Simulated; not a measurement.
# Cr6Os2, a composed functional: a self-consistent calculation at fixed positions

Program: an electronic-structure code (development build), plane waves with its own PAW datasets. The cell is a slab in vacuum. It was generated, and needn't be a real material.

## Input

Lengths are in Å, energies in eV and positions fractional. Keys for the starting density, mixing and convergence are left out.

```yaml
crystal:
  lattice:
    - [4.806583, 0.0, 0.0]
    - [0.116838, -4.730891, 0.0]
    - [0.0, 0.0, 20.59935921]
  atoms:
    - { symbol: Cr, position: [0.993358, 0.239287, 0.47214995] }
    - { symbol: Cr, position: [0.752997, 0.495798, 0.58615939] }
    - { symbol: Cr, position: [0.985614, 0.754097, 0.47060848] }
    - { symbol: Cr, position: [0.231138, 0.499383, 0.58736581] }
    - { symbol: Cr, position: [0.499159, 0.006144, 0.52564038] }
    - { symbol: Cr, position: [0.488993, 0.9889, 0.4126342] }
    - { symbol: Os, position: [0.988599, 0.971375, 0.58605348] }
    - { symbol: Os, position: [0.503944, 0.49164, 0.470051] }
kpoints:
  mp_grid: { grid: [4, 4, 1], shift: [0.0, 0.5, 0.0] }
magnetization:
  spin_polarized: false
scf:
  occupations: { method: gaussian, width: 0.1831 }
  lower_state_search: "off"
hamiltonian:
  pseudopotentials: { kind: paw }
  xc: { exchange: pbe, correlation: lyp }
efield:
  axis: 3
  dipole_correction: true
  amplitude: 0.239
basis:
  ecutwfc: 420
```

## Result

- Free energy: -43002.8609 eV per cell, -5375.3576 eV per atom (its zero depends on the PAW datasets)
- Energy extrapolated to zero smearing: -43002.7130 eV per cell
- Valence electrons: 116
- k-points at the start of the run: 8
- Spin: not polarised

Electrons near each atom are the smooth valence density's integral over a sphere (radii in Å: Cr 1.40, Os 1.40). The spheres may overlap, only waves up to 11 Å⁻¹ are summed, and the values aren't ionic charges.

| Atom | Electrons |
|---|---|
| Cr 1 | 13.53 |
| Cr 2 | 13.48 |
| Cr 3 | 13.54 |
| Cr 4 | 13.45 |
| Cr 5 | 13.52 |
| Cr 6 | 13.19 |
| Os 7 | 14.78 |
| Os 8 | 14.85 |

Long-wave Fourier components of the smooth valence density, as its integral over the cell times exp(-iG·r), in electrons:

| h k l | d, Å | Re | Im |
|---|---|---|---|
| 0 0 1 | 20.599 | -105 | 9.55 |
| 0 0 2 | 10.300 | 77.7 | -14.4 |
| 0 0 3 | 6.867 | -42.1 | 12.1 |
| 0 0 4 | 5.150 | 9.35 | -3.24 |
| 1 0 0 | 4.805 | 1.67 | 2.01 |
| 0 1 0 | 4.731 | 0.81 | 1.63 |
| 1 0 1 | 4.679 | -1.79 | 7.52 |
| 1 0 -1 | 4.679 | -0.80 | -11.5 |
| 0 1 1 | 4.611 | -1.30 | -8.80 |
| 0 1 -1 | 4.611 | -0.30 | 6.36 |
| 1 0 2 | 4.354 | 1.17 | -12.9 |
| 1 0 -2 | 4.354 | -0.39 | 16.7 |
| 0 1 2 | 4.299 | 1.65 | 12.0 |
| 0 1 -2 | 4.299 | 0.05 | -11.7 |

This state isn't known to be the ground state.
